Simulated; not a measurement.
# Cs8F16O4Te3, a composed functional: a self-consistent calculation at fixed positions

Program: an electronic-structure code (development build), plane waves with its own PAW datasets. The cell is a crystal's, with a point defect. It was generated, and needn't be a real material.

## Input

Lengths are in Å, energies in eV and positions fractional. Keys for the starting density, mixing and convergence are left out.

```yaml
crystal:
  lattice:
    - [9.806637, 6.917548, -0.007847]
    - [3.55117, -7.304819, 0.070107]
    - [-0.033343, 0.05343, -7.293463]
  atoms:
    - { symbol: Cs, position: [0.282462, 0.149246, 0.758072] }
    - { symbol: Cs, position: [0.790449, 0.651793, 0.755437] }
    - { symbol: Cs, position: [0.220243, 0.347457, 0.25862] }
    - { symbol: Cs, position: [0.706629, 0.850812, 0.230135] }
    - { symbol: F, position: [0.071057, 0.286071, 0.941728] }
    - { symbol: F, position: [0.567367, 0.782094, 0.941473] }
    - { symbol: F, position: [0.457024, 0.242176, 0.44091] }
    - { symbol: F, position: [0.94039, 0.721121, 0.457969] }
    - { symbol: F, position: [0.153992, 0.96194, 0.05146] }
    - { symbol: F, position: [0.662045, 0.46433, 0.072669] }
    - { symbol: F, position: [0.341458, 0.560001, 0.535318] }
    - { symbol: F, position: [0.828847, 0.037954, 0.540912] }
    - { symbol: F, position: [0.451201, 0.221963, 0.036019] }
    - { symbol: F, position: [0.947409, 0.708523, 0.082347] }
    - { symbol: F, position: [0.058035, 0.257095, 0.550556] }
    - { symbol: F, position: [0.562779, 0.773674, 0.5536] }
    - { symbol: F, position: [0.324049, 0.554057, 0.945045] }
    - { symbol: F, position: [0.829568, 0.047146, 0.936719] }
    - { symbol: F, position: [0.157882, 0.951551, 0.433363] }
    - { symbol: F, position: [0.673205, 0.460379, 0.460358] }
    - { symbol: Cs, position: [0.108712, 0.636299, 0.756825] }
    - { symbol: Cs, position: [0.616731, 0.141728, 0.738152] }
    - { symbol: Cs, position: [0.380234, 0.852625, 0.255765] }
    - { symbol: Cs, position: [0.891817, 0.384058, 0.238091] }
    - { symbol: O, position: [0.391219, 0.844108, 0.759158] }
    - { symbol: O, position: [0.899545, 0.335588, 0.734314] }
    - { symbol: O, position: [0.104071, 0.659589, 0.255059] }
    - { symbol: O, position: [0.598931, 0.136679, 0.266923] }
    - { symbol: Te, position: [0.442525, 0.66936, 0.76318] }
    - { symbol: Te, position: [0.058939, 0.831431, 0.244084] }
    - { symbol: Te, position: [0.547833, 0.3296, 0.227029] }
kpoints:
  mp_grid: { grid: [2, 3, 3], shift: [0.0, 0.0, 0.0] }
magnetization:
  spin_polarized: false
scf:
  occupations: { method: fermi_dirac, width: 0.0719 }
  lower_state_search: "off"
hamiltonian:
  pseudopotentials: { kind: paw }
  xc:
    exchange: { pbe: { weight: 1.0, kappa: 0.729, mu: 0.208 } }
    correlation: pbe
total_charge: -2
basis:
  ecutwfc: 420
```

## Result

- Free energy: -81338.5570 eV per cell, -2623.8244 eV per atom (its zero depends on the PAW datasets)
- Energy extrapolated to zero smearing: -81338.4195 eV per cell
- Valence electrons: 258
- k-points at the start of the run: 10
- Spin: not polarised

Electrons near each atom are the smooth valence density's integral over a sphere (radii in Å: Cs 1.40, F 0.96, O 0.95, Te 1.40). The spheres may overlap, only waves up to 11 Å⁻¹ are summed, and the values aren't ionic charges.

| Atom | Electrons |
|---|---|
| Cs 1 | 6.71 |
| Cs 2 | 6.71 |
| Cs 3 | 6.72 |
| Cs 4 | 6.73 |
| F 5 | 6.60 |
| F 6 | 6.71 |
| F 7 | 6.75 |
| F 8 | 6.69 |
| F 9 | 6.72 |
| F 10 | 6.73 |
| F 11 | 6.69 |
| F 12 | 6.58 |
| F 13 | 6.77 |
| F 14 | 6.79 |
| F 15 | 6.57 |
| F 16 | 6.68 |
| F 17 | 6.71 |
| F 18 | 6.59 |
| F 19 | 6.75 |
| F 20 | 6.65 |
| Cs 21 | 6.70 |
| Cs 22 | 6.70 |
| Cs 23 | 6.70 |
| Cs 24 | 6.71 |
| O 25 | 5.94 |
| O 26 | 5.19 |
| O 27 | 6.05 |
| O 28 | 5.73 |
| Te 29 | 15.06 |
| Te 30 | 15.69 |
| Te 31 | 14.84 |

Long-wave Fourier components of the smooth valence density, as its integral over the cell times exp(-iG·r), in electrons:

| h k l | d, Å | Re | Im |
|---|---|---|---|
| 1 0 0 | 11.844 | -13.2 | -5.18 |
| 0 1 0 | 8.015 | -7.30 | 14.6 |
| 0 0 1 | 7.293 | 2.20 | -15.0 |
| 1 -1 0 | 7.198 | -0.21 | -13.0 |
| 1 0 -1 | 6.215 | -5.16 | 10.4 |
| 1 0 1 | 6.205 | 1.18 | -14.6 |
| 1 1 0 | 6.191 | 18.9 | 10.1 |
| 2 0 0 | 5.922 | 31.3 | -12.2 |
| 0 1 -1 | 5.441 | 7.69 | 4.68 |
| 0 1 1 | 5.348 | -9.48 | -4.30 |
| 2 -1 0 | 5.178 | 2.37 | -13.8 |
| 1 -1 1 | 5.160 | -57.1 | -2.96 |
| 1 -1 -1 | 5.086 | 56.9 | 1.89 |
| 1 1 -1 | 4.753 | -37.7 | 9.59 |

This state isn't known to be the ground state.
